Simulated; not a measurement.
# Bi2Fe2O6, a composed functional: a self-consistent calculation at fixed positions

Program: an electronic-structure code (development build), plane waves with its own PAW datasets. The cell matches entry 2102917 of the Crystallography Open Database, at 0.994 times its volume per atom.

## Input

Lengths are in Å, energies in eV and positions fractional. Keys for the starting density, mixing and convergence are left out.

```yaml
crystal:
  lattice:
    - [2.80020148, 1.61669697, 4.64783662]
    - [-2.80020148, 1.61669697, 4.64783662]
    - [0.0, -3.23338397, 4.64783662]
  atoms:
    - { symbol: Bi, position: [0.0, 0.0, 0.0] }
    - { symbol: Bi, position: [0.5, 0.5, 0.5] }
    - { symbol: Fe, position: [0.22236, 0.22236, 0.22236] }
    - { symbol: Fe, position: [0.72236, 0.72236, 0.72236] }
    - { symbol: O, position: [0.40324, 0.52224, 0.93754] }
    - { symbol: O, position: [0.93754, 0.40324, 0.52224] }
    - { symbol: O, position: [0.52224, 0.93754, 0.40324] }
    - { symbol: O, position: [0.43754, 0.02224, 0.90324] }
    - { symbol: O, position: [0.02224, 0.90324, 0.43754] }
    - { symbol: O, position: [0.90324, 0.43754, 0.02224] }
kpoints:
  mp_grid: { grid: [4, 4, 4], shift: [0.5, 0.5, 0.5] }
magnetization:
  spin_polarized: false
scf:
  occupations: { method: fermi_dirac, width: 0.0283 }
  lower_state_search: "off"
hamiltonian:
  pseudopotentials: { kind: paw }
  xc: { exchange: { b88: 0.65, pbe: 0.35 }, correlation: lda }
basis:
  ecutwfc: 420
```

## Result

- Free energy: -37525.5956 eV per cell, -3752.5596 eV per atom (its zero depends on the PAW datasets)
- Energy extrapolated to zero smearing: -37525.5822 eV per cell
- Valence electrons: 98
- k-points at the start of the run: 10
- Spin: not polarised

Electrons near each atom are the smooth valence density's integral over a sphere (radii in Å: Bi 1.40, Fe 1.40, O 0.95). The spheres may overlap, only waves up to 11 Å⁻¹ are summed, and the values aren't ionic charges.

| Atom | Electrons |
|---|---|
| Bi 1 | 12.60 |
| Bi 2 | 12.60 |
| Fe 3 | 16.05 |
| Fe 4 | 16.05 |
| O 5 | 5.66 |
| O 6 | 5.66 |
| O 7 | 5.66 |
| O 8 | 5.66 |
| O 9 | 5.66 |
| O 10 | 5.66 |

Long-wave Fourier components of the smooth valence density, as its integral over the cell times exp(-iG·r), in electrons:

| h k l | d, Å | Re | Im |
|---|---|---|---|
| 0 1 1 | 3.981 | -10.7 | -15.3 |
| 1 0 1 | 3.981 | -10.7 | -15.3 |
| 1 1 0 | 3.981 | -10.7 | -15.3 |
| 1 1 2 | 2.831 | 26.9 | 8.01 |
| 2 1 1 | 2.831 | 26.9 | 8.01 |
| 1 2 1 | 2.831 | 26.9 | 8.01 |
| 0 1 -1 | 2.800 | 26.9 | 0.00 |
| 1 0 -1 | 2.800 | 26.9 | 0.00 |
| 1 -1 0 | 2.800 | 26.9 | 0.00 |
| 0 1 2 | 2.398 | -8.07 | 6.86 |
| 1 0 2 | 2.398 | 8.07 | -6.86 |
| 2 0 1 | 2.398 | -8.07 | 6.86 |
| 0 2 1 | 2.398 | 8.07 | -6.86 |
| 2 1 0 | 2.398 | 8.07 | -6.86 |

This state isn't known to be the ground state.
